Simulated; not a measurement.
# Co2Pb2Br6, a composed functional: a self-consistent calculation at fixed positions

Program: an electronic-structure code (development build), plane waves with its own PAW datasets. The cell is a known structure type with other elements put in, at an estimated volume. It was generated, and needn't be a real material.

## Input

Lengths are in Å, energies in eV and positions fractional. Keys for the starting density, mixing and convergence are left out.

```yaml
crystal:
  lattice:
    - [3.541098, 6.133359, 0.0]
    - [-3.541098, 6.133359, 0.0]
    - [0.0, 0.0, 6.049294]
  atoms:
    - { symbol: Co, position: [0.0, 0.0, 0.0] }
    - { symbol: Co, position: [0.0, 0.0, 0.5] }
    - { symbol: Pb, position: [0.3333, 0.3334, 0.75] }
    - { symbol: Pb, position: [0.6666, 0.6667, 0.25] }
    - { symbol: Br, position: [0.157, 0.686, 0.25] }
    - { symbol: Br, position: [0.314, 0.843, 0.75] }
    - { symbol: Br, position: [0.157, 0.157, 0.25] }
    - { symbol: Br, position: [0.843, 0.314, 0.75] }
    - { symbol: Br, position: [0.686, 0.157, 0.25] }
    - { symbol: Br, position: [0.843, 0.843, 0.75] }
kpoints:
  mp_grid: { grid: [2, 2, 2], shift: [0, 0, 0] }
magnetization:
  spin_polarized: false
scf:
  occupations: { method: gaussian, width: 0.1939 }
hamiltonian:
  pseudopotentials: { kind: paw }
  xc:
    exchange: pbe
    correlation: pbe
    exx: [{ coeff: 0.349, omega: 0.498 }, { coeff: 0.044 }]
basis:
  ecutwfc: 420
```

## Result

The hybrid ran on the mesh above. Its free energy and density were then corrected to a 3×3×3 mesh, by adding the change that a PBE run showed between the two meshes.

- Free energy: -50784.3882 eV per cell, -5078.4388 eV per atom (its zero depends on the PAW datasets)
- Valence electrons: 104
- k-points at the start of the run: 6
- Spin: not polarised

Electrons near each atom are the smooth valence density's integral over a sphere (radii in Å: Co 1.39, Pb 1.40, Br 1.40). The spheres may overlap, only waves up to 11 Å⁻¹ are summed, and the values aren't ionic charges.

| Atom | Electrons |
|---|---|
| Co 1 | 16.71 |
| Co 2 | 16.71 |
| Pb 3 | 11.70 |
| Pb 4 | 11.70 |
| Br 5 | 6.15 |
| Br 6 | 6.15 |
| Br 7 | 6.15 |
| Br 8 | 6.15 |
| Br 9 | 6.15 |
| Br 10 | 6.15 |

Long-wave Fourier components of the smooth valence density, as its integral over the cell times exp(-iG·r), in electrons:

| h k l | d, Å | Re | Im |
|---|---|---|---|
| 0 1 0 | 6.133 | 27.7 | 0.00 |
| 1 0 0 | 6.133 | 27.7 | 0.00 |
| 1 1 0 | 6.133 | 27.7 | 0.00 |
| 0 1 1 | 4.307 | 10.1 | -0.01 |
| 0 1 -1 | 4.307 | -10.1 | 0.01 |
| 1 0 1 | 4.307 | 10.1 | 0.01 |
| 1 0 -1 | 4.307 | -10.1 | -0.01 |
| 1 1 1 | 4.307 | -10.1 | 0.00 |
| 1 1 -1 | 4.307 | 10.1 | 0.00 |
| 1 -1 0 | 3.541 | 37.1 | 0.01 |
| 1 2 0 | 3.541 | 37.1 | -0.01 |
| 2 1 0 | 3.541 | 37.1 | 0.01 |
| 0 2 0 | 3.067 | 9.11 | 0.00 |
| 2 0 0 | 3.067 | 9.11 | 0.00 |

This state isn't known to be the ground state.
